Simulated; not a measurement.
# Al3Ce, PBE: a self-consistent calculation at fixed positions

Program: an electronic-structure code (development build), plane waves with its own PAW datasets. The cell is a known structure type with other elements put in, then strained and with its atoms displaced. It was generated, and needn't be a real material.

## Input

Lengths are in Å, energies in eV and positions fractional. Keys for the starting density, mixing and convergence are left out.

```yaml
crystal:
  lattice:
    - [3.944652, 0.009922, -0.035846]
    - [0.009922, 4.054343, 0.068507]
    - [-0.035846, 0.068507, 4.011678]
  atoms:
    - { symbol: Al, position: [0.996967, 0.485597, 0.505614] }
    - { symbol: Al, position: [0.506911, 0.996616, 0.500475] }
    - { symbol: Al, position: [0.498747, 0.503399, 0.980906] }
    - { symbol: Ce, position: [0.01146, 0.00534, 0.010237] }
kpoints:
  mp_grid: { grid: [5, 5, 5], shift: [0.5, 0.0, 0.0] }
magnetization:
  spin_polarized: false
scf:
  occupations: { method: fermi_dirac }
  lower_state_search: "off"
hamiltonian:
  pseudopotentials: { kind: paw }
  xc: pbe
basis:
  ecutwfc: 420
```

## Result

- Free energy: -8188.1178 eV per cell, -2047.0294 eV per atom (its zero depends on the PAW datasets)
- Energy extrapolated to zero smearing: -8188.0530 eV per cell
- Valence electrons: 21
- k-points at the start of the run: 63
- Spin: not polarised

Electrons near each atom are the smooth valence density's integral over a sphere (radii in Å: Al 1.40, Ce 1.40). The spheres may overlap, only waves up to 11 Å⁻¹ are summed, and the values aren't ionic charges.

| Atom | Electrons |
|---|---|
| Al 1 | 2.44 |
| Al 2 | 2.46 |
| Al 3 | 2.45 |
| Ce 4 | 9.88 |

Long-wave Fourier components of the smooth valence density, as its integral over the cell times exp(-iG·r), in electrons:

| h k l | d, Å | Re | Im |
|---|---|---|---|
| 0 1 0 | 4.053 | 5.75 | -0.31 |
| 0 0 1 | 4.010 | 5.66 | -0.24 |
| 1 0 0 | 3.944 | 5.59 | -0.43 |
| 0 1 1 | 2.900 | 3.76 | -0.44 |
| 1 0 -1 | 2.838 | 3.64 | -0.03 |
| 1 1 0 | 2.834 | 3.61 | -0.47 |
| 1 -1 0 | 2.819 | 3.60 | -0.08 |
| 0 1 -1 | 2.803 | 3.56 | 0.23 |
| 1 0 1 | 2.787 | 3.49 | -0.59 |
| 1 -1 -1 | 2.347 | 2.64 | 0.06 |
| 1 1 1 | 2.326 | 2.49 | -0.40 |
| 1 1 -1 | 2.303 | 2.39 | -0.09 |
| 1 -1 1 | 2.267 | 2.19 | -0.23 |
| 0 2 0 | 2.026 | 1.10 | -0.12 |

This state isn't known to be the ground state.
